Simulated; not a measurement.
# F8V2Cl, a composed functional: a self-consistent calculation at fixed positions

Program: an electronic-structure code (development build), plane waves with its own PAW datasets. The cell is a crystal's, with a point defect. It was generated, and needn't be a real material.

## Input

Lengths are in Å, energies in eV and positions fractional. Keys for the starting density, mixing and convergence are left out.

```yaml
crystal:
  lattice:
    - [2.894091, -0.059206, -5.210303]
    - [0.103538, 5.332643, 0.126748]
    - [2.727189, 0.166969, 5.112386]
  atoms:
    - { symbol: F, position: [0.629183, 0.409263, 0.332275] }
    - { symbol: F, position: [0.816407, 0.912079, 0.632542] }
    - { symbol: F, position: [0.331766, 0.568165, 0.658126] }
    - { symbol: F, position: [0.151869, 0.074579, 0.34949] }
    - { symbol: V, position: [0.972393, 0.997206, 0.991411] }
    - { symbol: V, position: [0.475448, 0.489655, 0.976354] }
    - { symbol: F, position: [0.128652, 0.28652, 0.881383] }
    - { symbol: F, position: [0.325533, 0.814293, 0.050266] }
    - { symbol: F, position: [0.826833, 0.712912, 0.067338] }
    - { symbol: F, position: [0.664749, 0.210261, 0.928917] }
    - { symbol: Cl, position: [0.338422, 0.351784, 0.391183] }
kpoints:
  mp_grid: { grid: [4, 4, 4], shift: [0.5, 0.5, 0.5] }
magnetization:
  spin_polarized: false
scf:
  occupations: { method: fermi_dirac }
  lower_state_search: "off"
hamiltonian:
  pseudopotentials: { kind: paw }
  xc: { exchange: r2scan, correlation: pbe }
basis:
  ecutwfc: 500
```

## Result

- Free energy: -13393.6154 eV per cell, -1217.6014 eV per atom (its zero depends on the PAW datasets)
- Energy extrapolated to zero smearing: -13393.4609 eV per cell
- Valence electrons: 89
- k-points at the start of the run: 32
- Spin: not polarised

Electrons near each atom are the smooth valence density's integral over a sphere (radii in Å: F 0.96, V 1.40, Cl 1.28). The spheres may overlap, only waves up to 11 Å⁻¹ are summed, and the values aren't ionic charges.

| Atom | Electrons |
|---|---|
| F 1 | 6.78 |
| F 2 | 6.69 |
| F 3 | 6.91 |
| F 4 | 6.79 |
| V 5 | 12.88 |
| V 6 | 13.73 |
| F 7 | 6.73 |
| F 8 | 6.70 |
| F 9 | 6.75 |
| F 10 | 6.74 |
| Cl 11 | 6.44 |

Long-wave Fourier components of the smooth valence density, as its integral over the cell times exp(-iG·r), in electrons:

| h k l | d, Å | Re | Im |
|---|---|---|---|
| 0 1 0 | 5.325 | -2.05 | -5.49 |
| 1 0 -1 | 5.155 | 3.75 | 2.45 |
| 1 0 0 | 5.005 | -2.87 | -3.64 |
| 0 0 1 | 4.861 | 24.3 | 0.71 |
| 1 -1 -1 | 3.793 | 22.3 | 2.21 |
| 0 1 1 | 3.695 | 1.36 | 2.64 |
| 1 1 0 | 3.671 | 23.8 | 8.02 |
| 1 -1 0 | 3.624 | 29.8 | 3.07 |
| 1 1 -1 | 3.620 | 23.4 | -2.70 |
| 0 1 -1 | 3.493 | 2.84 | 3.19 |
| 2 0 -1 | 2.978 | 18.3 | 3.07 |
| 1 0 -2 | 2.887 | -5.32 | 4.36 |
| 1 0 1 | 2.808 | 1.08 | 4.46 |
| 0 2 0 | 2.663 | 7.49 | 6.48 |

This state isn't known to be the ground state.
